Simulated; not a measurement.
# Tl8Ge3In, r2SCAN: a self-consistent calculation at fixed positions

Program: an electronic-structure code (development build), plane waves with its own PAW datasets. The cell is a crystal's, with a point defect. It was generated, and needn't be a real material.

## Input

Lengths are in Å, energies in eV and positions fractional. Keys for the starting density, mixing and convergence are left out.

```yaml
crystal:
  lattice:
    - [7.836144, -0.021559, -0.005934]
    - [-0.013912, 5.047359, -0.000808]
    - [-0.007121, -0.001503, 9.364786]
  atoms:
    - { symbol: Tl, position: [0.044227, 0.177047, 0.681965] }
    - { symbol: Tl, position: [0.448499, 0.752934, 0.159968] }
    - { symbol: Tl, position: [0.55725, 0.173873, 0.806068] }
    - { symbol: Tl, position: [0.964432, 0.743407, 0.346501] }
    - { symbol: Ge, position: [0.302214, 0.217333, 0.462048] }
    - { symbol: In, position: [0.240505, 0.689711, 0.893322] }
    - { symbol: Ge, position: [0.782729, 0.259781, 0.173337] }
    - { symbol: Ge, position: [0.706533, 0.773663, 0.573383] }
    - { symbol: Tl, position: [0.117602, 0.288472, 0.071942] }
    - { symbol: Tl, position: [0.319409, 0.818646, 0.582596] }
    - { symbol: Tl, position: [0.627007, 0.121334, 0.426785] }
    - { symbol: Tl, position: [0.836227, 0.751919, 0.871598] }
kpoints:
  mp_grid: { grid: [3, 4, 2], shift: [0.5, 0.5, 0.5] }
magnetization:
  spin_polarized: false
scf:
  occupations: { method: fermi_dirac }
  lower_state_search: "off"
hamiltonian:
  pseudopotentials: { kind: paw }
  xc: r2scan
basis:
  ecutwfc: 500
```

## Result

- Free energy: -110183.4032 eV per cell, -9181.9503 eV per atom (its zero depends on the PAW datasets)
- Energy extrapolated to zero smearing: -110183.2971 eV per cell
- Valence electrons: 159
- k-points at the start of the run: 12
- Spin: not polarised

Electrons near each atom are the smooth valence density's integral over a sphere (radii in Å: Tl 1.40, Ge 1.40, In 1.40). The spheres may overlap, only waves up to 11 Å⁻¹ are summed, and the values aren't ionic charges.

| Atom | Electrons |
|---|---|
| Tl 1 | 11.25 |
| Tl 2 | 11.19 |
| Tl 3 | 11.22 |
| Tl 4 | 11.20 |
| Ge 5 | 13.00 |
| In 6 | 11.43 |
| Ge 7 | 12.62 |
| Ge 8 | 12.95 |
| Tl 9 | 11.27 |
| Tl 10 | 11.48 |
| Tl 11 | 11.54 |
| Tl 12 | 11.24 |

Long-wave Fourier components of the smooth valence density, as its integral over the cell times exp(-iG·r), in electrons:

| h k l | d, Å | Re | Im |
|---|---|---|---|
| 0 0 1 | 9.365 | -12.6 | 4.72 |
| 1 0 0 | 7.836 | -2.19 | 1.00 |
| 1 0 -1 | 6.014 | 4.99 | -0.61 |
| 1 0 1 | 6.005 | 17.3 | -2.33 |
| 0 1 0 | 5.047 | 17.7 | 2.47 |
| 0 0 2 | 4.682 | 8.26 | -3.13 |
| 0 1 -1 | 4.444 | -8.03 | -7.06 |
| 0 1 1 | 4.442 | -28.8 | 6.16 |
| 1 -1 0 | 4.254 | -8.28 | 7.61 |
| 1 1 0 | 4.233 | -11.6 | 3.18 |
| 1 0 -2 | 4.022 | -5.54 | -16.8 |
| 1 0 2 | 4.017 | -7.85 | -14.7 |
| 2 0 0 | 3.918 | -17.7 | -0.05 |
| 1 -1 -1 | 3.874 | -15.2 | 2.40 |

This state isn't known to be the ground state.
